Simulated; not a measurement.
# HO2Y, HSE06: a self-consistent calculation at fixed positions

Program: an electronic-structure code (development build), plane waves with its own PAW datasets. The system is an isolated atom, molecule or cluster in a periodic box.

## Input

Lengths are in Å, energies in eV and positions fractional. Keys for the starting density, mixing and convergence are left out.

```yaml
crystal:
  lattice:
    - [11.208739, 0.0, 0.0]
    - [0.0, 12.704584, 0.0]
    - [0.0, 0.0, 12.156682]
  atoms:
    - { symbol: H, position: [0.476442739, 0.39160375, 0.550472417] }
    - { symbol: O, position: [0.556135391, 0.424080242, 0.539939655] }
    - { symbol: "Y", position: [0.544605205, 0.60839625, 0.590746677] }
    - { symbol: O, position: [0.443864609, 0.572828533, 0.409253323] }
kpoints:
  mp_grid: { grid: [1, 1, 1], shift: [0, 0, 0] }
magnetization:
  spin_polarized: false
scf:
  occupations: { method: gaussian, width: 0.1187 }
hamiltonian:
  pseudopotentials: { kind: paw }
  xc: hse06
basis:
  ecutwfc: 420
```

## Result

- Free energy: -4994.9935 eV per cell, -1248.7484 eV per atom (its zero depends on the PAW datasets)
- Valence electrons: 24
- k-points at the start of the run: 1
- Spin: not polarised

Electrons near each atom are the smooth valence density's integral over a sphere (radii in Å: H 0.66, O 0.95, Y 1.40). The spheres may overlap, only waves up to 11 Å⁻¹ are summed, and the values aren't ionic charges.

| Atom | Electrons |
|---|---|
| H 1 | 0.99 |
| O 2 | 5.71 |
| Y 3 | 8.63 |
| O 4 | 5.31 |

Long-wave Fourier components of the smooth valence density, as its integral over the cell times exp(-iG·r), in electrons:

| h k l | d, Å | Re | Im |
|---|---|---|---|
| 0 1 0 | 12.705 | -19.6 | 5.35 |
| 0 0 1 | 12.157 | -20.4 | 3.33 |
| 1 0 0 | 11.209 | -21.9 | 2.44 |
| 0 1 1 | 8.783 | 16.2 | -6.18 |
| 0 1 -1 | 8.783 | 17.3 | -1.61 |
| 1 1 0 | 8.405 | 18.3 | -6.70 |
| 1 -1 0 | 8.405 | 17.4 | 3.05 |
| 1 0 1 | 8.241 | 15.6 | -5.24 |
| 1 0 -1 | 8.241 | 21.7 | 0.90 |
| 1 1 1 | 6.914 | -12.8 | 6.25 |
| 1 1 -1 | 6.914 | -18.9 | 4.20 |
| 1 -1 1 | 6.914 | -12.8 | 1.30 |
| 1 -1 -1 | 6.914 | -16.8 | -5.11 |
| 0 2 0 | 6.352 | 9.11 | -7.35 |

This state isn't known to be the ground state.
